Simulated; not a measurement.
# Ti5Sr2O9, PBE: a self-consistent calculation at fixed positions

Program: an electronic-structure code (development build), plane waves with its own PAW datasets. The cell is a known structure type with other elements put in, then strained and with its atoms displaced. It was generated, and needn't be a real material.

## Input

Lengths are in Å, energies in eV and positions fractional. Keys for the starting density, mixing and convergence are left out.

```yaml
crystal:
  lattice:
    - [4.034475, 0.003706, 0.100726]
    - [0.003706, 3.938476, -0.044943]
    - [0.292897, -0.130688, 11.595954]
  atoms:
    - { symbol: Ti, position: [0.037781, 0.494828, 0.510748], spin: 1.0 }
    - { symbol: Ti, position: [0.499175, 0.983299, 0.511048], spin: 1.0 }
    - { symbol: Ti, position: [0.460251, 0.504144, 0.339102], spin: 1.0 }
    - { symbol: Ti, position: [0.494668, 0.479605, 0.663585], spin: 1.0 }
    - { symbol: Ti, position: [0.504684, 0.519212, 0.007083], spin: 1.0 }
    - { symbol: Sr, position: [0.029993, 0.996512, 0.179392] }
    - { symbol: Sr, position: [0.024852, 0.998895, 0.824569] }
    - { symbol: O, position: [0.457818, 0.00497, 0.998794] }
    - { symbol: O, position: [0.014173, 0.474697, 0.002368] }
    - { symbol: O, position: [0.47865, 0.489263, 0.166288] }
    - { symbol: O, position: [0.492318, 0.479047, 0.834336] }
    - { symbol: O, position: [0.483326, 0.021049, 0.323345] }
    - { symbol: O, position: [0.981543, 0.496215, 0.320542] }
    - { symbol: O, position: [0.493715, 0.008988, 0.669755] }
    - { symbol: O, position: [0.977497, 0.498866, 0.671282] }
    - { symbol: O, position: [0.020235, 0.028838, 0.507562] }
kpoints:
  mp_grid: { grid: [5, 5, 2], shift: [0.5, 0.5, 0.5] }
magnetization:
  spin_polarized: true
scf:
  occupations: { method: fermi_dirac }
hamiltonian:
  pseudopotentials: { kind: paw }
  xc: pbe
basis:
  ecutwfc: 420
```

## Result

- Free energy: -24714.5784 eV per cell, -1544.6611 eV per atom (its zero depends on the PAW datasets)
- Energy extrapolated to zero smearing: -24714.4855 eV per cell
- Valence electrons: 134
- k-points at the start of the run: 25
- Spin: collinear, with every site's spin moment under 0.01 μB

Electrons near each atom are the smooth valence density's integral over a sphere (radii in Å: Ti 1.40, Sr 1.40, O 0.95). The spheres may overlap, only waves up to 11 Å⁻¹ are summed, and the values aren't ionic charges.

| Atom | Electrons |
|---|---|
| Ti 1 | 12.08 |
| Ti 2 | 11.94 |
| Ti 3 | 11.77 |
| Ti 4 | 11.99 |
| Ti 5 | 11.92 |
| Sr 6 | 8.09 |
| Sr 7 | 8.05 |
| O 8 | 5.70 |
| O 9 | 5.67 |
| O 10 | 5.74 |
| O 11 | 5.69 |
| O 12 | 5.74 |
| O 13 | 5.72 |
| O 14 | 5.86 |
| O 15 | 5.81 |
| O 16 | 5.83 |

Long-wave Fourier components of the smooth valence density, as its integral over the cell times exp(-iG·r), in electrons:

| h k l | d, Å | Re | Im |
|---|---|---|---|
| 0 0 1 | 11.583 | -14.2 | 1.01 |
| 0 0 2 | 5.791 | 10.1 | -4.49 |
| 1 0 0 | 4.031 | -19.2 | -9.43 |
| 0 1 0 | 3.938 | -19.0 | -3.09 |
| 1 0 1 | 3.868 | -6.22 | 0.85 |
| 0 0 3 | 3.861 | 11.7 | 4.55 |
| 0 1 -1 | 3.754 | -5.23 | 0.17 |
| 1 0 -1 | 3.749 | -1.59 | 0.87 |
| 0 1 1 | 3.703 | -3.07 | 1.47 |
| 1 0 2 | 3.389 | 3.02 | -1.52 |
| 0 1 -2 | 3.291 | 2.78 | 0.63 |
| 1 0 -2 | 3.233 | 0.82 | -2.16 |
| 0 1 2 | 3.222 | 2.10 | 1.61 |
| 0 0 4 | 2.896 | 13.0 | -6.27 |

This state isn't known to be the ground state.
